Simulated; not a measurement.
# Sr2F2Cr2P2, PBE with spin-orbit coupling: a self-consistent calculation at fixed positions

Program: an electronic-structure code (development build), plane waves with its own PAW datasets. The cell is a known structure type with other elements put in, at an estimated volume. It was generated, and needn't be a real material.

## Input

Lengths are in Å, energies in eV and positions fractional. Keys for the starting density, mixing and convergence are left out.

```yaml
crystal:
  lattice:
    - [4.053185, 0.0, 0.0]
    - [0.0, 4.053185, 0.0]
    - [0.0, 0.0, 9.059763]
  atoms:
    - { symbol: Sr, position: [0.25, 0.25, 0.3424] }
    - { symbol: Sr, position: [0.75, 0.75, 0.6576] }
    - { symbol: F, position: [0.25, 0.75, 0.5] }
    - { symbol: F, position: [0.75, 0.25, 0.5] }
    - { symbol: Cr, position: [0.25, 0.75, 0.0], spin: 3, spin_axis: [0.0, 0.0, 1.0] }
    - { symbol: Cr, position: [0.75, 0.25, 0.0], spin: -3, spin_axis: [0.0, 0.0, 1.0] }
    - { symbol: P, position: [0.75, 0.75, 0.1642] }
    - { symbol: P, position: [0.25, 0.25, 0.8358] }
kpoints:
  mp_grid: { grid: [5, 5, 2], shift: [0.0, 0.0, 0.5] }
magnetization:
  noncollinear: true
  spin_orbit: true
scf:
  occupations: { method: fermi_dirac, width: 0.0718 }
hamiltonian:
  pseudopotentials: { kind: paw_fr }
  xc: pbe
basis:
  ecutwfc: 420
```

## Result

- Free energy: -16982.7211 eV per cell, -2122.8401 eV per atom (its zero depends on the PAW datasets)
- Energy extrapolated to zero smearing: -16982.6854 eV per cell
- Valence electrons: 72
- k-points at the start of the run: 9
- Spin: spinor wavefunctions
- Total spin moment of the cell: about (0.0, 0.0, 0.0) μB

Electrons near each atom are the smooth valence density's integral over a sphere (radii in Å: Sr 1.40, F 0.96, Cr 1.40, P 1.39). The spheres may overlap, only waves up to 11 Å⁻¹ are summed, and the values aren't ionic charges. The spin moments are the program's own, under a smooth weight round each atom that overlaps its neighbours', so an atom can show some of a neighbour's spin and they needn't add up to the total.

| Atom | Electrons | Spin moment (x, y, z), μB |
|---|---|---|
| Sr 1 | 8.05 | 0.00, 0.00, 0.00 |
| Sr 2 | 8.05 | 0.00, 0.00, 0.00 |
| F 3 | 6.73 | 0.00, 0.00, -0.01 |
| F 4 | 6.73 | 0.00, 0.00, 0.01 |
| Cr 5 | 13.24 | 0.00, 0.00, 2.45 |
| Cr 6 | 13.24 | 0.00, 0.00, -2.45 |
| P 7 | 4.60 | 0.00, 0.00, 0.00 |
| P 8 | 4.60 | 0.00, 0.00, 0.00 |

Long-wave Fourier components of the smooth valence density, as its integral over the cell times exp(-iG·r), in electrons:

| h k l | d, Å | Re | Im |
|---|---|---|---|
| 0 0 1 | 9.060 | 7.74 | 0.00 |
| 0 0 2 | 4.530 | 27.2 | 0.00 |
| 0 1 1 | 3.700 | -5.12 | 0.00 |
| 0 1 -1 | 3.700 | 5.12 | 0.00 |
| 1 0 1 | 3.700 | -5.12 | 0.00 |
| 1 0 -1 | 3.700 | 5.12 | 0.00 |
| 0 1 2 | 3.021 | 11.8 | 0.00 |
| 0 1 -2 | 3.021 | -11.8 | 0.00 |
| 1 0 2 | 3.021 | 11.8 | 0.00 |
| 1 0 -2 | 3.021 | -11.8 | 0.00 |
| 0 0 3 | 3.020 | 13.2 | 0.00 |
| 1 1 0 | 2.866 | 16.8 | 0.00 |
| 1 -1 0 | 2.866 | -16.8 | 0.00 |
| 1 1 1 | 2.733 | 10.1 | 0.00 |

This state isn't known to be the ground state.
